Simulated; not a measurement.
# HLa6CoSr2, r2SCAN: a self-consistent calculation at fixed positions

Program: an electronic-structure code (development build), plane waves with its own PAW datasets. The cell is a known structure type with other elements put in, then strained and with its atoms displaced. It was generated, and needn't be a real material.

## Input

Lengths are in Å, energies in eV and positions fractional. Keys for the starting density, mixing and convergence are left out.

```yaml
crystal:
  lattice:
    - [-0.007671, 5.045455, 4.860158]
    - [4.862253, 0.114779, 4.737708]
    - [5.004155, 5.064907, -0.027123]
  atoms:
    - { symbol: H, position: [0.003443, 0.002881, 0.002537] }
    - { symbol: La, position: [0.752238, 0.246595, 0.241244] }
    - { symbol: La, position: [0.25232, 0.753186, 0.240859] }
    - { symbol: La, position: [0.257459, 0.734535, 0.757259] }
    - { symbol: La, position: [0.764007, 0.247096, 0.749764] }
    - { symbol: La, position: [0.26179, 0.231984, 0.741169] }
    - { symbol: La, position: [0.751714, 0.75752, 0.237746] }
    - { symbol: Co, position: [0.477444, 0.507164, 0.487133] }
    - { symbol: Sr, position: [0.23316, 0.242237, 0.263253] }
    - { symbol: Sr, position: [0.76477, 0.746916, 0.734352] }
kpoints:
  mp_grid: { grid: [3, 3, 3], shift: [0.0, 0.0, 0.0] }
magnetization:
  spin_polarized: false
scf:
  occupations: { method: fermi_dirac }
  lower_state_search: "off"
hamiltonian:
  pseudopotentials: { kind: paw }
  xc: r2scan
basis:
  ecutwfc: 500
```

## Result

- Free energy: -49840.8204 eV per cell, -4984.0820 eV per atom (its zero depends on the PAW datasets)
- Energy extrapolated to zero smearing: -49840.6348 eV per cell
- Valence electrons: 104
- k-points at the start of the run: 14
- Spin: not polarised

Electrons near each atom are the smooth valence density's integral over a sphere (radii in Å: H 0.66, La 1.40, Co 1.39, Sr 1.40). The spheres may overlap, only waves up to 11 Å⁻¹ are summed, and the values aren't ionic charges.

| Atom | Electrons |
|---|---|
| H 1 | 0.71 |
| La 2 | 8.55 |
| La 3 | 8.60 |
| La 4 | 8.56 |
| La 5 | 8.48 |
| La 6 | 8.60 |
| La 7 | 8.55 |
| Co 8 | 17.77 |
| Sr 9 | 8.27 |
| Sr 10 | 8.27 |

Long-wave Fourier components of the smooth valence density, as its integral over the cell times exp(-iG·r), in electrons:

| h k l | d, Å | Re | Im |
|---|---|---|---|
| 0 0 1 | 5.745 | -14.6 | -1.26 |
| 1 0 0 | 5.719 | -13.2 | -2.21 |
| 1 1 1 | 5.701 | -13.0 | -2.79 |
| 0 1 0 | 5.528 | -13.4 | 0.69 |
| 1 0 1 | 4.996 | 16.1 | 3.43 |
| 0 1 1 | 4.934 | 16.3 | 0.83 |
| 1 1 0 | 4.810 | 16.2 | 0.66 |
| 1 1 2 | 3.560 | 14.7 | 4.86 |
| 2 1 1 | 3.500 | 14.4 | 5.45 |
| 1 0 -1 | 3.499 | 14.9 | 1.45 |
| 1 -1 0 | 3.463 | 14.9 | 2.88 |
| 0 1 -1 | 3.431 | 14.9 | -0.30 |
| 1 2 1 | 3.392 | 15.0 | 0.62 |
| 2 1 2 | 3.029 | -11.0 | -5.00 |

This state isn't known to be the ground state.
